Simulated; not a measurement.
# F6FeSn, PBE: a self-consistent calculation at fixed positions

Program: an electronic-structure code (development build), plane waves with its own PAW datasets. The cell is disordered. It was generated, and needn't be a real material.

## Input

Lengths are in Å, energies in eV and positions fractional. Keys for the starting density, mixing and convergence are left out.

```yaml
crystal:
  lattice:
    - [4.469883, -0.212817, 0.909088]
    - [0.352377, 5.830938, 0.181163]
    - [-0.505157, -0.09513, 4.421907]
  atoms:
    - { symbol: F, position: [0.491789, 0.665578, 0.351657] }
    - { symbol: F, position: [0.77597, 0.8377, 0.580949] }
    - { symbol: F, position: [0.926376, 0.537753, 0.680704] }
    - { symbol: F, position: [0.803142, 0.745062, 0.038536] }
    - { symbol: F, position: [0.043998, 0.951135, 0.287758] }
    - { symbol: F, position: [0.633278, 0.161754, 0.337502] }
    - { symbol: Fe, position: [0.278268, 0.921538, 0.780725] }
    - { symbol: Sn, position: [0.137777, 0.377937, 0.15912] }
kpoints:
  mp_grid: { grid: [4, 3, 4], shift: [0.0, 0.5, 0.0] }
magnetization:
  spin_polarized: false
scf:
  occupations: { method: fermi_dirac }
  lower_state_search: "off"
hamiltonian:
  pseudopotentials: { kind: paw }
  xc: pbe
basis:
  ecutwfc: 420
```

## Result

- Free energy: -15339.7622 eV per cell, -1917.4703 eV per atom (its zero depends on the PAW datasets)
- Energy extrapolated to zero smearing: -15339.4831 eV per cell
- Valence electrons: 72
- k-points at the start of the run: 26
- Spin: not polarised

Electrons near each atom are the smooth valence density's integral over a sphere (radii in Å: F 0.96, Fe 1.40, Sn 1.40). The spheres may overlap, only waves up to 11 Å⁻¹ are summed, and the values aren't ionic charges.

| Atom | Electrons |
|---|---|
| F 1 | 6.53 |
| F 2 | 6.49 |
| F 3 | 6.56 |
| F 4 | 6.51 |
| F 5 | 6.54 |
| F 6 | 6.56 |
| Fe 7 | 14.55 |
| Sn 8 | 11.70 |

Long-wave Fourier components of the smooth valence density, as its integral over the cell times exp(-iG·r), in electrons:

| h k l | d, Å | Re | Im |
|---|---|---|---|
| 0 1 0 | 5.843 | 7.43 | 14.4 |
| 1 0 0 | 4.548 | 8.55 | -3.39 |
| 0 0 1 | 4.434 | -2.45 | -5.01 |
| 1 1 0 | 3.622 | -10.3 | -5.57 |
| 1 -1 0 | 3.557 | 0.99 | -3.28 |
| 0 1 1 | 3.534 | -14.7 | 4.30 |
| 0 1 -1 | 3.531 | 8.73 | -8.93 |
| 1 0 1 | 3.324 | 9.68 | -7.76 |
| 1 0 -1 | 3.045 | 1.49 | -8.40 |
| 0 2 0 | 2.922 | 2.90 | 12.6 |
| 1 1 1 | 2.907 | 5.06 | -7.00 |
| 1 -1 1 | 2.872 | 18.3 | -12.6 |
| 1 1 -1 | 2.713 | -17.7 | 1.71 |
| 1 -1 -1 | 2.687 | -14.5 | 9.72 |

This state isn't known to be the ground state.
